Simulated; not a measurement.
# F4Fe2H2, r2SCAN: a self-consistent calculation at fixed positions

Program: an electronic-structure code (development build), plane waves with its own PAW datasets. The cell is a known structure type with other elements put in, at an estimated volume. It was generated, and needn't be a real material.

## Input

Lengths are in Å, energies in eV and positions fractional. Keys for the starting density, mixing and convergence are left out.

```yaml
crystal:
  lattice:
    - [3.2460541, 0.0, 0.0]
    - [1.62302755, -6.58696035, 0.0]
    - [0.0, 0.0, -4.07864613]
  atoms:
    - { symbol: F, position: [0.074, 0.852, 0.718] }
    - { symbol: F, position: [0.926, 0.148, 0.218] }
    - { symbol: F, position: [0.294, 0.412, 0.736] }
    - { symbol: F, position: [0.706, 0.588, 0.236] }
    - { symbol: Fe, position: [0.678, 0.644, 0.75] }
    - { symbol: Fe, position: [0.322, 0.356, 0.25] }
    - { symbol: H, position: [0.523, 0.954, 0.542] }
    - { symbol: H, position: [0.477, 0.046, 0.042] }
kpoints:
  mp_grid: { grid: [6, 3, 5], shift: [0.5, 0.0, 0.0] }
magnetization:
  spin_polarized: true
scf:
  occupations: { method: fermi_dirac, width: 0.0254 }
hamiltonian:
  pseudopotentials: { kind: paw }
  xc: r2scan
basis:
  ecutwfc: 500
```

## Result

- Free energy: -12238.7494 eV per cell, -1529.8437 eV per atom (its zero depends on the PAW datasets)
- Energy extrapolated to zero smearing: -12238.7494 eV per cell
- Valence electrons: 62
- k-points at the start of the run: 45 (the crystal's symmetry wasn't imposed)
- Spin: collinear
- Total spin moment of the cell: about 0.0 μB

Electrons near each atom are the smooth valence density's integral over a sphere (radii in Å: F 0.96, Fe 1.40, H 0.66). The spheres may overlap, only waves up to 11 Å⁻¹ are summed, and the values aren't ionic charges. The spin moments are the program's own, from other spheres that don't overlap.

| Atom | Electrons | Spin moment, μB |
|---|---|---|
| F 1 | 6.69 | 0.01 |
| F 2 | 6.69 | -0.01 |
| F 3 | 6.77 | -0.01 |
| F 4 | 6.77 | 0.01 |
| Fe 5 | 15.19 | 3.35 |
| Fe 6 | 15.19 | -3.35 |
| H 7 | 0.46 | -0.48 |
| H 8 | 0.46 | 0.48 |

Long-wave Fourier components of the smooth valence density, as its integral over the cell times exp(-iG·r), in electrons:

| h k l | d, Å | Re | Im |
|---|---|---|---|
| 0 1 0 | 6.587 | -19.4 | 0.00 |
| 0 1 1 | 3.468 | -22.3 | -1.68 |
| 0 1 -1 | 3.468 | 22.3 | -1.68 |
| 0 2 0 | 3.293 | -2.72 | 0.00 |
| 1 1 0 | 3.152 | -4.28 | 0.03 |
| 1 0 0 | 3.152 | -4.28 | 0.03 |
| 1 2 0 | 2.610 | 28.7 | -0.03 |
| 1 -1 0 | 2.610 | 28.7 | -0.03 |
| 0 2 1 | 2.562 | 1.78 | -3.19 |
| 0 2 -1 | 2.562 | -1.78 | -3.19 |
| 1 1 1 | 2.494 | 4.72 | -1.52 |
| 1 1 -1 | 2.494 | -4.56 | -1.56 |
| 1 0 1 | 2.494 | -4.72 | 1.52 |
| 1 0 -1 | 2.494 | 4.56 | 1.56 |

This state isn't known to be the ground state.
